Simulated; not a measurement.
# As8Na2Au2, PBE: a self-consistent calculation at fixed positions

Program: an electronic-structure code (development build), plane waves with its own PAW datasets. The cell is a slab in vacuum. It was generated, and needn't be a real material.

## Input

Lengths are in Å, energies in eV and positions fractional. Keys for the starting density, mixing and convergence are left out.

```yaml
crystal:
  lattice:
    - [7.772252, 0.0, 0.0]
    - [2.849113, 5.923195, 0.0]
    - [0.0, 0.0, 16.146395]
  atoms:
    - { symbol: As, position: [0.925496, 0.727651, 0.159901] }
    - { symbol: As, position: [0.026692, 0.131328, 0.213732] }
    - { symbol: As, position: [0.760483, 0.430335, 0.038243] }
    - { symbol: As, position: [0.150402, 0.738824, 0.328222] }
    - { symbol: As, position: [0.591543, 0.548747, 0.245049] }
    - { symbol: As, position: [0.623397, 0.039556, 0.287436] }
    - { symbol: As, position: [0.408957, 0.013855, 0.099565] }
    - { symbol: As, position: [0.380348, 0.457053, 0.064064] }
    - { symbol: Na, position: [0.633265, 0.223398, 0.126001] }
    - { symbol: Na, position: [0.863586, 0.577893, 0.311831] }
    - { symbol: Au, position: [0.068689, 0.422885, 0.042346] }
    - { symbol: Au, position: [0.282698, 0.900036, 0.233454] }
kpoints:
  mp_grid: { grid: [3, 3, 1], shift: [0.0, 0.0, 0.0] }
magnetization:
  spin_polarized: false
scf:
  occupations: { method: fermi_dirac }
  lower_state_search: "off"
hamiltonian:
  pseudopotentials: { kind: paw }
  xc: pbe
basis:
  ecutwfc: 420
```

## Result

- Free energy: -68108.5366 eV per cell, -5675.7114 eV per atom (its zero depends on the PAW datasets)
- Energy extrapolated to zero smearing: -68108.3901 eV per cell
- Valence electrons: 176
- k-points at the start of the run: 5
- Spin: not polarised

Electrons near each atom are the smooth valence density's integral over a sphere (radii in Å: As 1.40, Na 1.40, Au 1.40). The spheres may overlap, only waves up to 11 Å⁻¹ are summed, and the values aren't ionic charges.

| Atom | Electrons |
|---|---|
| As 1 | 13.65 |
| As 2 | 14.88 |
| As 3 | 13.87 |
| As 4 | 13.87 |
| As 5 | 13.82 |
| As 6 | 13.58 |
| As 7 | 13.69 |
| As 8 | 13.87 |
| Na 9 | 8.92 |
| Na 10 | 8.47 |
| Au 11 | 17.87 |
| Au 12 | 18.64 |

Long-wave Fourier components of the smooth valence density, as its integral over the cell times exp(-iG·r), in electrons:

| h k l | d, Å | Re | Im |
|---|---|---|---|
| 0 0 1 | 16.146 | 64.0 | -125 |
| 0 0 2 | 8.073 | -34.5 | -46.7 |
| 1 0 0 | 7.004 | 3.72 | -4.86 |
| 1 0 1 | 6.426 | -4.18 | -2.64 |
| 1 0 -1 | 6.426 | 1.92 | -1.26 |
| 1 1 0 | 5.977 | -0.77 | -10.3 |
| 0 1 0 | 5.923 | -12.2 | 4.88 |
| 1 1 1 | 5.605 | -21.2 | -14.4 |
| 1 1 -1 | 5.605 | -3.92 | 0.27 |
| 0 1 1 | 5.561 | -7.65 | -33.0 |
| 0 1 -1 | 5.561 | -39.4 | -13.6 |
| 0 0 3 | 5.382 | 17.3 | 0.94 |
| 1 0 2 | 5.290 | -1.08 | 4.07 |
| 1 0 -2 | 5.290 | 4.03 | -7.15 |

This state isn't known to be the ground state.
